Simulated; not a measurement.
# Sr4Mo2Fe2O12, PBE: a self-consistent calculation at fixed positions

Program: an electronic-structure code (development build), plane waves with its own PAW datasets. The cell is a slab in vacuum. It was generated, and needn't be a real material.

## Input

Lengths are in Å, energies in eV and positions fractional. Keys for the starting density, mixing and convergence are left out.

```yaml
crystal:
  lattice:
    - [5.324586, 0.0, 0.0]
    - [2.663748, 4.598357, 0.0]
    - [0.0, 0.0, 17.758856]
  atoms:
    - { symbol: Sr, position: [0.709229, 0.697744, 0.032512] }
    - { symbol: Sr, position: [0.342142, 0.334719, 0.298076] }
    - { symbol: Sr, position: [0.042472, 0.014111, 0.15626] }
    - { symbol: Sr, position: [0.673907, 0.671106, 0.419782] }
    - { symbol: Mo, position: [0.365567, 0.359788, 0.104227] }
    - { symbol: Mo, position: [0.012185, 0.992869, 0.355657] }
    - { symbol: Fe, position: [0.695341, 0.679697, 0.226538] }
    - { symbol: Fe, position: [0.299969, 0.305365, 0.483922] }
    - { symbol: O, position: [0.734742, 0.174017, 0.032374] }
    - { symbol: O, position: [0.356395, 0.830552, 0.28924] }
    - { symbol: O, position: [0.984912, 0.543285, 0.16902] }
    - { symbol: O, position: [0.632146, 0.193141, 0.426681] }
    - { symbol: O, position: [0.215983, 0.183454, 0.034085] }
    - { symbol: O, position: [0.845489, 0.863878, 0.291471] }
    - { symbol: O, position: [0.530465, 0.018357, 0.165328] }
    - { symbol: O, position: [0.152132, 0.683242, 0.417455] }
    - { symbol: O, position: [0.537868, 0.500012, 0.161514] }
    - { symbol: O, position: [0.169267, 0.140946, 0.416296] }
    - { symbol: O, position: [0.18243, 0.715006, 0.030997] }
    - { symbol: O, position: [0.837418, 0.353342, 0.294202] }
kpoints:
  mp_grid: { grid: [4, 4, 1], shift: [0.0, 0.0, 0.0] }
magnetization:
  spin_polarized: false
scf:
  occupations: { method: fermi_dirac }
  lower_state_search: "off"
hamiltonian:
  pseudopotentials: { kind: paw }
  xc: pbe
basis:
  ecutwfc: 420
```

## Result

- Free energy: -39864.6386 eV per cell, -1993.2319 eV per atom (its zero depends on the PAW datasets)
- Energy extrapolated to zero smearing: -39864.3850 eV per cell
- Valence electrons: 172
- k-points at the start of the run: 10
- Spin: not polarised

Electrons near each atom are the smooth valence density's integral over a sphere (radii in Å: Sr 1.40, Mo 1.40, Fe 1.40, O 0.95). The spheres may overlap, only waves up to 11 Å⁻¹ are summed, and the values aren't ionic charges.

| Atom | Electrons |
|---|---|
| Sr 1 | 8.04 |
| Sr 2 | 8.13 |
| Sr 3 | 8.14 |
| Sr 4 | 8.10 |
| Mo 5 | 13.60 |
| Mo 6 | 14.38 |
| Fe 7 | 17.50 |
| Fe 8 | 16.03 |
| O 9 | 5.51 |
| O 10 | 5.75 |
| O 11 | 5.81 |
| O 12 | 5.68 |
| O 13 | 5.59 |
| O 14 | 5.85 |
| O 15 | 5.78 |
| O 16 | 5.78 |
| O 17 | 5.85 |
| O 18 | 5.88 |
| O 19 | 5.53 |
| O 20 | 5.75 |

Long-wave Fourier components of the smooth valence density, as the integral over the cell of the density times exp(-iG·r), in electrons:

| h k l | d, Å | Re | Im |
|---|---|---|---|
| 0 0 1 | 17.759 | -1.04 | -105 |
| 0 0 2 | 8.879 | 4.72 | 0.81 |
| 0 0 3 | 5.920 | -1.29 | -30.9 |
| 1 1 0 | 4.609 | -12.2 | 7.15 |
| 1 0 0 | 4.607 | -4.87 | -6.11 |
| 0 1 0 | 4.598 | -4.20 | -5.80 |
| 1 1 1 | 4.461 | -0.93 | 1.20 |
| 1 1 -1 | 4.461 | 5.72 | -6.18 |
| 1 0 1 | 4.460 | 1.69 | 11.4 |
| 1 0 -1 | 4.460 | -11.4 | 9.31 |
| 0 1 1 | 4.452 | 1.63 | 10.3 |
| 0 1 -1 | 4.452 | -11.5 | 7.81 |
| 0 0 4 | 4.440 | 8.92 | 4.99 |
| 1 1 2 | 4.090 | -0.01 | 28.3 |

This state isn't known to be the ground state. Spin polarisation was switched off, and a magnetic state may lie much lower.
